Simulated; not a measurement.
# Ni4Pr2, a composed functional: a self-consistent calculation at fixed positions

Program: an electronic-structure code (development build), plane waves with its own PAW datasets. The cell is disordered. It was generated, and needn't be a real material.

## Input

Lengths are in Å, energies in eV and positions fractional. Keys for the starting density, mixing and convergence are left out.

```yaml
crystal:
  lattice:
    - [5.057012, 0.342745, 1.343736]
    - [-0.227081, 4.159575, 0.574752]
    - [0.280209, 0.524865, 5.375539]
  atoms:
    - { symbol: Ni, position: [0.511821, 0.629623, 0.146654] }
    - { symbol: Ni, position: [0.296144, 0.1156, 0.143465] }
    - { symbol: Pr, position: [0.976555, 0.413918, 0.501185] }
    - { symbol: Pr, position: [0.052654, 0.765352, 0.908521] }
    - { symbol: Ni, position: [0.722146, 0.972001, 0.330012] }
    - { symbol: Ni, position: [0.551094, 0.016566, 0.755793] }
kpoints:
  mp_grid: { grid: [4, 5, 4], shift: [0.0, 0.5, 0.5] }
magnetization:
  spin_polarized: false
scf:
  occupations: { method: fermi_dirac }
  lower_state_search: "off"
hamiltonian:
  pseudopotentials: { kind: paw }
  xc: { exchange: { b88: 0.22, pbe: 0.78 }, correlation: pbesol }
basis:
  ecutwfc: 420
```

## Result

- Free energy: -37287.9021 eV per cell, -6214.6504 eV per atom (its zero depends on the PAW datasets)
- Energy extrapolated to zero smearing: -37287.4947 eV per cell
- Valence electrons: 98
- k-points at the start of the run: 40
- Spin: not polarised

Electrons near each atom are the smooth valence density's integral over a sphere (radii in Å: Ni 1.38, Pr 1.40). The spheres may overlap, only waves up to 11 Å⁻¹ are summed, and the values aren't ionic charges.

| Atom | Electrons |
|---|---|
| Ni 1 | 17.72 |
| Ni 2 | 17.80 |
| Pr 3 | 10.68 |
| Pr 4 | 10.70 |
| Ni 5 | 17.67 |
| Ni 6 | 17.85 |

Long-wave Fourier components of the smooth valence density, as its integral over the cell times exp(-iG·r), in electrons:

| h k l | d, Å | Re | Im |
|---|---|---|---|
| 0 0 1 | 5.008 | 11.1 | -18.5 |
| 1 0 0 | 4.982 | -20.9 | 5.09 |
| 1 0 1 | 4.248 | -13.8 | -11.6 |
| 0 1 0 | 4.092 | 25.3 | 5.93 |
| 0 1 1 | 3.590 | 1.73 | 10.2 |
| 1 1 1 | 3.234 | -5.08 | -13.7 |
| 1 -1 0 | 3.203 | -4.35 | 10.2 |
| 1 1 0 | 3.123 | -22.6 | 2.31 |
| 1 0 -1 | 3.087 | -10.2 | -22.4 |
| 0 1 -1 | 2.867 | -1.70 | 4.80 |
| 1 -1 1 | 2.725 | 21.1 | -39.1 |
| 1 -1 -1 | 2.672 | 3.27 | 11.3 |
| 1 0 2 | 2.579 | 2.98 | 8.52 |
| 2 0 1 | 2.569 | 14.8 | 22.0 |

This state isn't known to be the ground state.
